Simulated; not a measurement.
# Se4MoZr, PBE with spin-orbit coupling: a self-consistent calculation at fixed positions

Program: an electronic-structure code (development build), plane waves with its own PAW datasets. The cell is a crystal's, with a point defect. It was generated, and needn't be a real material.

## Input

Lengths are in Å, energies in eV and positions fractional. Keys for the starting density, mixing and convergence are left out.

```yaml
crystal:
  lattice:
    - [5.824651, -0.033753, -0.020537]
    - [-0.020302, 3.545777, -0.028651]
    - [-0.020873, -0.048415, 5.98821]
  atoms:
    - { symbol: Se, position: [0.253351, 0.010143, 0.327118] }
    - { symbol: Se, position: [0.749325, 0.006418, 0.669351] }
    - { symbol: Mo, position: [0.000701, 0.993317, 0.997681], spin: 2, spin_axis: [-0.00349, -0.00808, 0.99996] }
    - { symbol: Se, position: [0.257783, 0.499284, 0.82819] }
    - { symbol: Se, position: [0.746512, 0.500928, 0.170071] }
    - { symbol: Zr, position: [0.998664, 0.511749, 0.493769] }
kpoints:
  mp_grid: { grid: [3, 5, 3], shift: [0.0, 0.5, 0.5] }
magnetization:
  noncollinear: true
  spin_orbit: true
scf:
  occupations: { method: cold, width: 0.0103 }
hamiltonian:
  pseudopotentials: { kind: paw_fr }
  xc: pbe
basis:
  ecutwfc: 420
```

## Result

- Free energy: -31022.4275 eV per cell, -5170.4046 eV per atom (its zero depends on the PAW datasets)
- Energy extrapolated to zero smearing: -31022.4275 eV per cell
- Valence electrons: 90
- k-points at the start of the run: 45
- Spin: spinor wavefunctions
- Total spin moment of the cell: about (0.0, 0.2, 0.0) μB

Electrons near each atom are the smooth valence density's integral over a sphere (radii in Å: Se 1.40, Mo 1.40, Zr 1.40). The spheres may overlap, only waves up to 11 Å⁻¹ are summed, and the values aren't ionic charges. The spin moments are the program's own, under a smooth weight round each atom that overlaps its neighbours', so an atom can show some of a neighbour's spin and they needn't add up to the total.

| Atom | Electrons | Spin moment (x, y, z), μB |
|---|---|---|
| Se 1 | 15.27 | 0.00, 0.01, 0.00 |
| Se 2 | 15.28 | 0.00, 0.01, 0.00 |
| Mo 3 | 12.81 | -0.01, 0.13, 0.00 |
| Se 4 | 15.19 | 0.00, 0.00, 0.00 |
| Se 5 | 15.24 | 0.00, 0.00, 0.00 |
| Zr 6 | 10.54 | 0.00, 0.01, 0.00 |

Long-wave Fourier components of the smooth valence density, as its integral over the cell times exp(-iG·r), in electrons:

| h k l | d, Å | Re | Im |
|---|---|---|---|
| 0 0 1 | 5.987 | 2.07 | -0.28 |
| 1 0 0 | 5.824 | 19.9 | 0.04 |
| 1 0 -1 | 4.190 | 1.70 | 0.05 |
| 1 0 1 | 4.160 | 1.64 | -0.53 |
| 0 1 0 | 3.545 | 1.92 | -0.32 |
| 0 1 -1 | 3.072 | -6.95 | 0.24 |
| 1 -1 0 | 3.044 | 2.70 | -0.88 |
| 0 1 1 | 3.029 | -7.21 | 0.63 |
| 1 1 0 | 3.013 | 1.93 | 0.70 |
| 0 0 2 | 2.994 | -10.2 | 0.30 |
| 2 0 0 | 2.912 | -29.5 | 0.96 |
| 1 -1 1 | 2.725 | -23.4 | -0.43 |
| 1 1 -1 | 2.710 | 48.2 | -2.04 |
| 1 -1 -1 | 2.702 | 48.0 | 0.04 |

This state isn't known to be the ground state.
